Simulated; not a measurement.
# O4F2Na2, PBE: a self-consistent calculation at fixed positions

Program: an electronic-structure code (development build), plane waves with its own PAW datasets. The cell is a known structure type with other elements put in, at an estimated volume. It was generated, and needn't be a real material.

## Input

Lengths are in Å, energies in eV and positions fractional. Keys for the starting density, mixing and convergence are left out.

```yaml
crystal:
  lattice:
    - [0.0, 4.143017, 0.0]
    - [4.143017, 0.0, 0.0]
    - [2.071509, 2.071509, -4.675351]
  atoms:
    - { symbol: O, position: [0.219, 0.219, 0.562] }
    - { symbol: O, position: [0.969, 0.469, 0.062] }
    - { symbol: O, position: [0.531, 0.031, 0.938] }
    - { symbol: O, position: [0.781, 0.781, 0.438] }
    - { symbol: F, position: [0.0, 0.0, 0.0] }
    - { symbol: F, position: [0.75, 0.25, 0.5] }
    - { symbol: Na, position: [0.5, 0.5, 0.0] }
    - { symbol: Na, position: [0.25, 0.75, 0.5] }
kpoints:
  mp_grid: { grid: [5, 5, 4], shift: [0.0, 0.0, 0.0] }
magnetization:
  spin_polarized: false
scf:
  occupations: { method: fermi_dirac }
  lower_state_search: "off"
hamiltonian:
  pseudopotentials: { kind: paw }
  xc: pbe
basis:
  ecutwfc: 420
```

## Result

- Free energy: -6839.0259 eV per cell, -854.8782 eV per atom (its zero depends on the PAW datasets)
- Energy extrapolated to zero smearing: -6838.9087 eV per cell
- Valence electrons: 56
- k-points at the start of the run: 33
- Spin: not polarised

Electrons near each atom are the smooth valence density's integral over a sphere (radii in Å: O 0.95, F 0.96, Na 1.40). The spheres may overlap, only waves up to 11 Å⁻¹ are summed, and the values aren't ionic charges.

| Atom | Electrons |
|---|---|
| O 1 | 5.29 |
| O 2 | 5.29 |
| O 3 | 5.29 |
| O 4 | 5.29 |
| F 5 | 6.39 |
| F 6 | 6.39 |
| Na 7 | 8.93 |
| Na 8 | 8.93 |

Long-wave Fourier components of the smooth valence density, as its integral over the cell times exp(-iG·r), in electrons:

| h k l | d, Å | Re | Im |
|---|---|---|---|
| 0 1 1 | 3.788 | 0.40 | 0.40 |
| 1 0 1 | 3.788 | 0.40 | -0.40 |
| 0 1 0 | 3.788 | 0.40 | -0.40 |
| 1 0 0 | 3.788 | 0.40 | 0.40 |
| 0 1 2 | 2.491 | -5.66 | 5.66 |
| 1 0 2 | 2.491 | -5.66 | -5.66 |
| 0 1 -1 | 2.491 | -5.66 | -5.66 |
| 1 0 -1 | 2.491 | -5.66 | 5.66 |
| 1 1 2 | 2.482 | 7.81 | 0.00 |
| 1 1 0 | 2.482 | 7.81 | 0.00 |
| 1 -1 1 | 2.482 | 7.81 | 0.00 |
| 1 -1 -1 | 2.482 | 7.81 | 0.00 |
| 0 0 2 | 2.338 | 31.1 | 0.00 |
| 0 2 1 | 2.071 | 31.0 | 0.00 |

This state isn't known to be the ground state.
